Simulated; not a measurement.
# I2CH2, PBE: a self-consistent calculation at fixed positions

Program: an electronic-structure code (development build), plane waves with its own PAW datasets. The cell matches entry 2100677 of the Crystallography Open Database, at 1.039 times its volume per atom.

## Input

Lengths are in Å, energies in eV and positions fractional. Keys for the starting density, mixing and convergence are left out.

```yaml
crystal:
  lattice:
    - [-3.703648, 0.0, 2.403917]
    - [3.703648, 0.0, 2.403917]
    - [0.0, 6.621471, 2.403917]
  atoms:
    - { symbol: I, position: [0.10695, 0.10695, 0.272] }
    - { symbol: I, position: [0.37895, 0.37895, 0.728] }
    - { symbol: C, position: [0.99625, 0.99625, 1.0] }
    - { symbol: H, position: [0.76067, 0.98633, 1.0] }
    - { symbol: H, position: [0.98633, 0.76067, 1.0] }
kpoints:
  mp_grid: { grid: [5, 5, 3], shift: [0.5, 0.5, 0.0] }
magnetization:
  spin_polarized: false
scf:
  occupations: { method: fermi_dirac }
  lower_state_search: "off"
hamiltonian:
  pseudopotentials: { kind: paw }
  xc: pbe
basis:
  ecutwfc: 420
```

## Result

- Free energy: -15307.8927 eV per cell, -3061.5785 eV per atom (its zero depends on the PAW datasets)
- Energy extrapolated to zero smearing: -15307.8927 eV per cell
- Valence electrons: 40
- k-points at the start of the run: 24
- Spin: not polarised

Electrons near each atom are the smooth valence density's integral over a sphere (radii in Å: I 1.40, C 1.06, H 0.66). The spheres may overlap, only waves up to 11 Å⁻¹ are summed, and the values aren't ionic charges.

| Atom | Electrons |
|---|---|
| I 1 | 15.10 |
| I 2 | 15.10 |
| C 3 | 4.29 |
| H 4 | 0.96 |
| H 5 | 0.96 |

Long-wave Fourier components of the smooth valence density, as its integral over the cell times exp(-iG·r), in electrons:

| h k l | d, Å | Re | Im |
|---|---|---|---|
| 0 0 1 | 6.622 | 1.15 | 0.00 |
| 0 1 0 | 3.858 | 4.31 | -15.0 |
| 0 1 1 | 3.858 | 4.31 | -15.0 |
| 1 0 0 | 3.858 | 4.31 | -15.0 |
| 1 0 1 | 3.858 | 4.31 | -15.0 |
| 1 -1 0 | 3.704 | 26.5 | 0.00 |
| 0 0 2 | 3.311 | -17.3 | 0.00 |
| 1 -1 1 | 3.232 | -0.11 | 0.00 |
| 1 -1 -1 | 3.232 | -0.11 | 0.00 |
| 0 1 2 | 2.977 | 2.18 | 17.6 |
| 0 1 -1 | 2.977 | 2.18 | 17.6 |
| 1 0 2 | 2.977 | 2.18 | 17.6 |
| 1 0 -1 | 2.977 | 2.18 | 17.6 |
| 1 -1 2 | 2.468 | -14.0 | 0.00 |

This state isn't known to be the ground state.
